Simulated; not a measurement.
# Sb4O8, PBEsol: a self-consistent calculation at fixed positions

Program: an electronic-structure code (development build), plane waves with its own PAW datasets. The cell is a known structure type with other elements put in, at an estimated volume. It was generated, and needn't be a real material.

## Input

Lengths are in Å, energies in eV and positions fractional. Keys for the starting density, mixing and convergence are left out.

```yaml
crystal:
  lattice:
    - [11.19462, 0.0, 0.0]
    - [0.0, 3.28165, 0.0]
    - [-1.223883, 0.0, 6.948877]
  atoms:
    - { symbol: Sb, position: [0.09766, 0.25, 0.38765] }
    - { symbol: Sb, position: [0.90234, 0.75, 0.61235] }
    - { symbol: Sb, position: [0.60739, 0.25, 0.64977] }
    - { symbol: Sb, position: [0.39261, 0.75, 0.35023] }
    - { symbol: O, position: [0.52073, 0.25, 0.36406] }
    - { symbol: O, position: [0.47927, 0.75, 0.63594] }
    - { symbol: O, position: [0.91175, 0.25, 0.78944] }
    - { symbol: O, position: [0.08825, 0.75, 0.21056] }
    - { symbol: O, position: [0.91334, 0.25, 0.41071] }
    - { symbol: O, position: [0.08666, 0.75, 0.58929] }
    - { symbol: O, position: [0.27787, 0.25, 0.44869] }
    - { symbol: O, position: [0.72213, 0.75, 0.55131] }
kpoints:
  mp_grid: { grid: [2, 6, 3], shift: [0.5, 0.0, 0.0] }
magnetization:
  spin_polarized: false
scf:
  occupations: { method: gaussian, width: 0.243 }
  lower_state_search: "off"
hamiltonian:
  pseudopotentials: { kind: paw }
  xc: pbesol
basis:
  ecutwfc: 420
```

## Result

- Free energy: -30113.0441 eV per cell, -2509.4203 eV per atom (its zero depends on the PAW datasets)
- Energy extrapolated to zero smearing: -30113.0397 eV per cell
- Valence electrons: 108
- k-points at the start of the run: 12
- Spin: not polarised

Electrons near each atom are the smooth valence density's integral over a sphere (radii in Å: Sb 1.40, O 0.95). The spheres may overlap, only waves up to 11 Å⁻¹ are summed, and the values aren't ionic charges.

| Atom | Electrons |
|---|---|
| Sb 1 | 13.41 |
| Sb 2 | 13.41 |
| Sb 3 | 13.14 |
| Sb 4 | 13.14 |
| O 5 | 5.67 |
| O 6 | 5.67 |
| O 7 | 5.60 |
| O 8 | 5.60 |
| O 9 | 5.63 |
| O 10 | 5.63 |
| O 11 | 5.65 |
| O 12 | 5.65 |

Long-wave Fourier components of the smooth valence density, as the integral over the cell of the density times exp(-iG·r), in electrons:

| h k l | d, Å | Re | Im |
|---|---|---|---|
| 1 0 0 | 11.025 | 7.31 | 0.00 |
| 0 0 1 | 6.949 | -60.4 | 0.00 |
| 1 0 -1 | 6.401 | 26.9 | 0.00 |
| 2 0 0 | 5.513 | 23.8 | 0.00 |
| 1 0 1 | 5.466 | -26.7 | 0.00 |
| 2 0 -1 | 4.737 | -8.12 | 0.00 |
| 2 0 1 | 3.994 | -9.38 | 0.00 |
| 3 0 0 | 3.675 | -2.06 | 0.00 |
| 3 0 -1 | 3.510 | 25.5 | 0.00 |
| 1 0 -2 | 3.492 | -16.4 | 0.00 |
| 0 0 2 | 3.474 | -1.16 | 0.00 |
| 2 0 -2 | 3.200 | 0.74 | 0.00 |
| 1 0 2 | 3.160 | 22.4 | 0.00 |
| 1 1 0 | 3.145 | 2.94 | 0.00 |

This state isn't known to be the ground state.
